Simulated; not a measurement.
# Pb3F, a composed functional: a self-consistent calculation at fixed positions

Program: an electronic-structure code (development build), plane waves with its own PAW datasets. The cell is a known structure type with other elements put in, then strained and with its atoms displaced. It was generated, and needn't be a real material.

## Input

Lengths are in Å, energies in eV and positions fractional. Keys for the starting density, mixing and convergence are left out.

```yaml
crystal:
  lattice:
    - [4.621747, -0.011311, 0.038175]
    - [-0.011311, 4.648763, 0.061344]
    - [0.038175, 0.061344, 4.767178]
  atoms:
    - { symbol: Pb, position: [0.995823, 0.507747, 0.49269] }
    - { symbol: Pb, position: [0.506402, 0.004286, 0.518468] }
    - { symbol: Pb, position: [0.521206, 0.499355, 0.010299] }
    - { symbol: F, position: [0.999877, 0.995816, 0.999574] }
kpoints:
  mp_grid: { grid: [4, 4, 4], shift: [0.5, 0.0, 0.0] }
magnetization:
  spin_polarized: false
scf:
  occupations: { method: fermi_dirac }
  lower_state_search: "off"
hamiltonian:
  pseudopotentials: { kind: paw }
  xc: { exchange: rpbe, correlation: pbe }
basis:
  ecutwfc: 420
```

## Result

- Free energy: -36574.4335 eV per cell, -9143.6084 eV per atom (its zero depends on the PAW datasets)
- Energy extrapolated to zero smearing: -36574.3989 eV per cell
- Valence electrons: 49
- k-points at the start of the run: 32
- Spin: not polarised

Electrons near each atom are the smooth valence density's integral over a sphere (radii in Å: Pb 1.40, F 0.96). The spheres may overlap, only waves up to 11 Å⁻¹ are summed, and the values aren't ionic charges.

| Atom | Electrons |
|---|---|
| Pb 1 | 11.96 |
| Pb 2 | 11.96 |
| Pb 3 | 11.94 |
| F 4 | 6.60 |

Long-wave Fourier components of the smooth valence density, as its integral over the cell times exp(-iG·r), in electrons:

| h k l | d, Å | Re | Im |
|---|---|---|---|
| 0 0 1 | 4.766 | -4.01 | 0.07 |
| 0 1 0 | 4.647 | -3.94 | 0.35 |
| 1 0 0 | 4.621 | -3.84 | 2.07 |
| 0 1 1 | 3.372 | -2.28 | 1.83 |
| 1 0 1 | 3.345 | -2.26 | -0.25 |
| 1 0 -1 | 3.291 | -2.25 | 1.32 |
| 1 -1 0 | 3.285 | -2.30 | -1.77 |
| 0 1 -1 | 3.285 | -2.22 | -1.91 |
| 1 1 0 | 3.268 | -2.26 | -0.17 |
| 1 1 1 | 2.734 | 25.2 | -2.21 |
| 1 -1 -1 | 2.714 | 25.2 | 0.24 |
| 1 -1 1 | 2.696 | 24.8 | -1.50 |
| 1 1 -1 | 2.659 | 24.6 | -0.42 |
| 0 0 2 | 2.383 | 21.4 | -1.47 |

This state isn't known to be the ground state.
